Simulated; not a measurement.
# Rh8Tm4, PBE: a self-consistent calculation at fixed positions

Program: an electronic-structure code (development build), plane waves with its own PAW datasets. The cell matches entry 1523512 of the Crystallography Open Database, at 0.993 times its volume per atom.

## Input

Lengths are in Å, energies in eV and positions fractional. Keys for the starting density, mixing and convergence are left out.

```yaml
crystal:
  lattice:
    - [3.69880755, 7.3976151, 3.69880755]
    - [3.69880755, 0.0, 3.69880755]
    - [-3.69880755, 0.0, 3.69880755]
  atoms:
    - { symbol: Rh, position: [0.125, 0.625, 0.5], spin: 1.0 }
    - { symbol: Rh, position: [0.625, 0.625, 0.0], spin: 1.0 }
    - { symbol: Rh, position: [0.375, 0.625, 0.75], spin: 1.0 }
    - { symbol: Rh, position: [0.875, 0.625, 0.25], spin: 1.0 }
    - { symbol: Rh, position: [0.375, 0.625, 0.25], spin: 1.0 }
    - { symbol: Rh, position: [0.875, 0.625, 0.75], spin: 1.0 }
    - { symbol: Rh, position: [0.125, 0.125, 0.5], spin: 1.0 }
    - { symbol: Rh, position: [0.625, 0.125, 0.0], spin: 1.0 }
    - { symbol: Tm, position: [0.0, 0.0, 0.0], spin: 2.0 }
    - { symbol: Tm, position: [0.5, 0.0, 0.5], spin: 2.0 }
    - { symbol: Tm, position: [0.25, 0.25, 0.0], spin: 2.0 }
    - { symbol: Tm, position: [0.75, 0.25, 0.5], spin: 2.0 }
kpoints:
  mp_grid: { grid: [3, 4, 4], shift: [0.5, 0.0, 0.0] }
magnetization:
  spin_polarized: true
scf:
  occupations: { method: fermi_dirac }
hamiltonian:
  pseudopotentials: { kind: paw }
  xc: pbe
basis:
  ecutwfc: 420
```

## Result

- Free energy: -102876.7657 eV per cell, -8573.0638 eV per atom (its zero depends on the PAW datasets)
- Energy extrapolated to zero smearing: -102876.2196 eV per cell
- Valence electrons: 228
- k-points at the start of the run: 26 (the crystal's symmetry wasn't imposed)
- Spin: collinear

Electrons near each atom are the smooth valence density's integral over a sphere (radii in Å: Rh 1.40, Tm 1.40). The spheres may overlap, only waves up to 11 Å⁻¹ are summed, and the values aren't ionic charges. The spin moments are the program's own, from other spheres that don't overlap.

| Atom | Electrons | Spin moment, μB |
|---|---|---|
| Rh 1 | 16.49 | 0.05 |
| Rh 2 | 16.49 | 0.05 |
| Rh 3 | 16.49 | 0.05 |
| Rh 4 | 16.49 | 0.05 |
| Rh 5 | 16.49 | 0.05 |
| Rh 6 | 16.49 | 0.05 |
| Rh 7 | 16.49 | 0.05 |
| Rh 8 | 16.49 | 0.05 |
| Tm 9 | 20.92 | 1.49 |
| Tm 10 | 20.92 | 1.49 |
| Tm 11 | 20.92 | 1.49 |
| Tm 12 | 20.92 | 1.49 |

Long-wave Fourier components of the smooth valence density, as its integral over the cell times exp(-iG·r), in electrons:

| h k l | d, Å | Re | Im |
|---|---|---|---|
| 0 1 0 | 4.271 | -0.75 | 0.75 |
| 1 0 1 | 4.271 | -0.75 | 0.75 |
| 1 0 -1 | 4.271 | -0.75 | 0.75 |
| 2 1 0 | 4.271 | -0.75 | -0.75 |
| 0 0 2 | 2.615 | 57.4 | 0.00 |
| 1 -1 1 | 2.615 | 57.4 | 0.00 |
| 1 -1 -1 | 2.615 | 57.4 | 0.00 |
| 2 2 0 | 2.615 | 57.4 | 0.00 |
| 3 1 1 | 2.615 | 57.4 | 0.00 |
| 3 1 -1 | 2.615 | 57.4 | 0.00 |
| 1 2 -1 | 2.231 | 47.6 | 47.6 |
| 2 1 2 | 2.231 | 47.6 | 47.6 |
| 2 1 -2 | 2.231 | 47.6 | 47.6 |
| 2 -1 0 | 2.231 | 47.6 | -47.6 |

This state isn't known to be the ground state. An open f shell has many self-consistent states, and a run often ends in a higher one.
